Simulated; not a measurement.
# Pd2Sr, PBE: a self-consistent calculation at fixed positions

Program: an electronic-structure code (development build), plane waves with its own PAW datasets. The cell is a known structure type with other elements put in, then strained and with its atoms displaced. It was generated, and needn't be a real material.

## Input

Lengths are in Å, energies in eV and positions fractional. Keys for the starting density, mixing and convergence are left out.

```yaml
crystal:
  lattice:
    - [0.032601, 4.139147, 0.122615]
    - [4.109044, 0.032601, 0.045273]
    - [2.018077, 1.943023, -4.783717]
  atoms:
    - { symbol: Pd, position: [0.751548, 0.251765, 0.491727] }
    - { symbol: Pd, position: [0.280902, 0.757744, 0.493397] }
    - { symbol: Sr, position: [0.013014, 0.9951, 0.989641] }
kpoints:
  mp_grid: { grid: [5, 5, 4], shift: [0.0, 0.5, 0.0] }
magnetization:
  spin_polarized: false
scf:
  occupations: { method: fermi_dirac }
  lower_state_search: "off"
hamiltonian:
  pseudopotentials: { kind: paw }
  xc: pbe
basis:
  ecutwfc: 420
```

## Result

- Free energy: -17490.6976 eV per cell, -5830.2325 eV per atom (its zero depends on the PAW datasets)
- Energy extrapolated to zero smearing: -17490.6735 eV per cell
- Valence electrons: 46
- k-points at the start of the run: 51
- Spin: not polarised

Electrons near each atom are the smooth valence density's integral over a sphere (radii in Å: Pd 1.40, Sr 1.40). The spheres may overlap, only waves up to 11 Å⁻¹ are summed, and the values aren't ionic charges.

| Atom | Electrons |
|---|---|
| Pd 1 | 17.12 |
| Pd 2 | 17.12 |
| Sr 3 | 8.03 |

Long-wave Fourier components of the smooth valence density, as its integral over the cell times exp(-iG·r), in electrons:

| h k l | d, Å | Re | Im |
|---|---|---|---|
| 0 0 1 | 4.861 | -23.4 | -0.96 |
| 1 0 0 | 3.887 | 3.43 | -0.23 |
| 0 1 0 | 3.813 | 6.38 | 0.17 |
| 0 1 1 | 3.756 | 5.11 | 0.54 |
| 1 0 1 | 3.726 | 8.37 | -0.24 |
| 1 1 1 | 2.936 | -18.1 | 2.00 |
| 1 -1 0 | 2.892 | -18.0 | 1.12 |
| 1 0 -1 | 2.626 | 5.61 | -0.83 |
| 1 1 0 | 2.579 | 23.9 | -2.85 |
| 0 1 -1 | 2.571 | 3.49 | -0.11 |
| 0 1 2 | 2.518 | 4.18 | 0.61 |
| 1 -1 -1 | 2.515 | 23.2 | -2.99 |
| 1 0 2 | 2.481 | 1.55 | 0.19 |
| 1 -1 1 | 2.458 | 22.8 | -0.66 |

This state isn't known to be the ground state.
